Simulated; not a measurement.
# BiAgCs2Br6, PBE: a self-consistent calculation at fixed positions

Program: an electronic-structure code (development build), plane waves with its own PAW datasets. The cell matches entry 4131244 of the Crystallography Open Database, at 1.029 times its volume per atom.

## Input

Lengths are in Å, energies in eV and positions fractional. Keys for the starting density, mixing and convergence are left out.

```yaml
crystal:
  lattice:
    - [0.0, 5.669074, 5.669074]
    - [5.669074, 0.0, 5.669074]
    - [5.669074, 5.669074, 0.0]
  atoms:
    - { symbol: Bi, position: [0.0, 0.0, 0.0] }
    - { symbol: Ag, position: [0.5, 0.5, 0.5] }
    - { symbol: Cs, position: [0.25, 0.25, 0.25] }
    - { symbol: Cs, position: [0.75, 0.75, 0.75] }
    - { symbol: Br, position: [0.25055, 0.74945, 0.25055] }
    - { symbol: Br, position: [0.25055, 0.74945, 0.74945] }
    - { symbol: Br, position: [0.74945, 0.25055, 0.74945] }
    - { symbol: Br, position: [0.74945, 0.25055, 0.25055] }
    - { symbol: Br, position: [0.25055, 0.25055, 0.74945] }
    - { symbol: Br, position: [0.74945, 0.74945, 0.25055] }
kpoints:
  mp_grid: { grid: [3, 3, 3], shift: [0.0, 0.0, 0.0] }
magnetization:
  spin_polarized: false
scf:
  occupations: { method: fermi_dirac }
  lower_state_search: "off"
hamiltonian:
  pseudopotentials: { kind: paw }
  xc: pbe
basis:
  ecutwfc: 420
```

## Result

- Free energy: -48039.1233 eV per cell, -4803.9123 eV per atom (its zero depends on the PAW datasets)
- Energy extrapolated to zero smearing: -48039.1232 eV per cell
- Valence electrons: 94
- k-points at the start of the run: 4
- Spin: not polarised

Electrons near each atom are the smooth valence density's integral over a sphere (radii in Å: Bi 1.40, Ag 1.40, Cs 1.40, Br 1.40). The spheres may overlap, only waves up to 11 Å⁻¹ are summed, and the values aren't ionic charges.

| Atom | Electrons |
|---|---|
| Bi 1 | 12.61 |
| Ag 2 | 17.87 |
| Cs 3 | 6.67 |
| Cs 4 | 6.67 |
| Br 5 | 6.08 |
| Br 6 | 6.08 |
| Br 7 | 6.08 |
| Br 8 | 6.08 |
| Br 9 | 6.08 |
| Br 10 | 6.08 |

Long-wave Fourier components of the smooth valence density, as its integral over the cell times exp(-iG·r), in electrons:

| h k l | d, Å | Re | Im |
|---|---|---|---|
| 0 0 1 | 6.546 | -4.71 | 0.00 |
| 0 1 0 | 6.546 | -4.71 | 0.00 |
| 1 0 0 | 6.546 | -4.71 | 0.00 |
| 1 1 1 | 6.546 | -4.71 | 0.00 |
| 0 1 1 | 5.669 | 27.1 | 0.00 |
| 1 0 1 | 5.669 | 27.1 | 0.00 |
| 1 1 0 | 5.669 | 27.1 | 0.00 |
| 0 1 -1 | 4.009 | 25.4 | 0.00 |
| 1 0 -1 | 4.009 | 25.4 | 0.00 |
| 1 1 2 | 4.009 | 25.4 | 0.00 |
| 1 2 1 | 4.009 | 25.4 | 0.00 |
| 1 -1 0 | 4.009 | 25.4 | 0.00 |
| 2 1 1 | 4.009 | 25.4 | 0.00 |
| 0 1 2 | 3.419 | -4.88 | 0.00 |

This state isn't known to be the ground state.
